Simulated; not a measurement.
# BiKS2, PBE: a self-consistent calculation at fixed positions

Program: an electronic-structure code (development build), plane waves with its own PAW datasets. The cell is a slab in vacuum. It was generated, and needn't be a real material.

## Input

Lengths are in Å, energies in eV and positions fractional. Keys for the starting density, mixing and convergence are left out.

```yaml
crystal:
  lattice:
    - [7.570568, 0.0, 0.0]
    - [-0.990189, 3.931001, 0.0]
    - [0.0, 0.0, 18.9489308]
  atoms:
    - { symbol: Bi, position: [0.945666, 0.431389, 0.55142588] }
    - { symbol: K, position: [0.487281, 0.697026, 0.47342802] }
    - { symbol: S, position: [0.197887, 0.052522, 0.52705572] }
    - { symbol: S, position: [0.735706, 0.288068, 0.44857412] }
kpoints:
  mp_grid: { grid: [3, 5, 1], shift: [0.5, 0.0, 0.0] }
magnetization:
  spin_polarized: false
scf:
  occupations: { method: fermi_dirac }
  lower_state_search: "off"
hamiltonian:
  pseudopotentials: { kind: paw }
  xc: pbe
efield:
  axis: 3
  dipole_correction: true
basis:
  ecutwfc: 420
```

## Result

- Free energy: -15740.0289 eV per cell, -3935.0072 eV per atom (its zero depends on the PAW datasets)
- Energy extrapolated to zero smearing: -15740.0286 eV per cell
- Valence electrons: 36
- k-points at the start of the run: 8
- Spin: not polarised

Electrons near each atom are the smooth valence density's integral over a sphere (radii in Å: Bi 1.40, K 1.40, S 1.32). The spheres may overlap, only waves up to 11 Å⁻¹ are summed, and the values aren't ionic charges.

| Atom | Electrons |
|---|---|
| Bi 1 | 12.69 |
| K 2 | 7.92 |
| S 3 | 5.16 |
| S 4 | 5.27 |

Long-wave Fourier components of the smooth valence density, as its integral over the cell times exp(-iG·r), in electrons:

| h k l | d, Å | Re | Im |
|---|---|---|---|
| 0 0 1 | 18.949 | -34.0 | 2.27 |
| 0 0 2 | 9.475 | 28.6 | -4.03 |
| 1 0 0 | 7.341 | 5.81 | 4.04 |
| 1 0 1 | 6.846 | -3.98 | 1.91 |
| 1 0 -1 | 6.846 | -6.30 | -9.03 |
| 0 0 3 | 6.316 | -21.1 | 4.93 |
| 1 0 2 | 5.803 | 1.29 | -7.73 |
| 1 0 -2 | 5.803 | 5.37 | 12.3 |
| 1 0 3 | 4.788 | 1.61 | 12.3 |
| 1 0 -3 | 4.788 | -3.37 | -13.5 |
| 0 0 4 | 4.737 | 13.1 | -4.90 |
| 1 0 4 | 3.980 | -4.08 | -15.1 |
| 1 0 -4 | 3.980 | 0.86 | 12.9 |
| 0 1 0 | 3.931 | -8.24 | -3.34 |

This state isn't known to be the ground state.
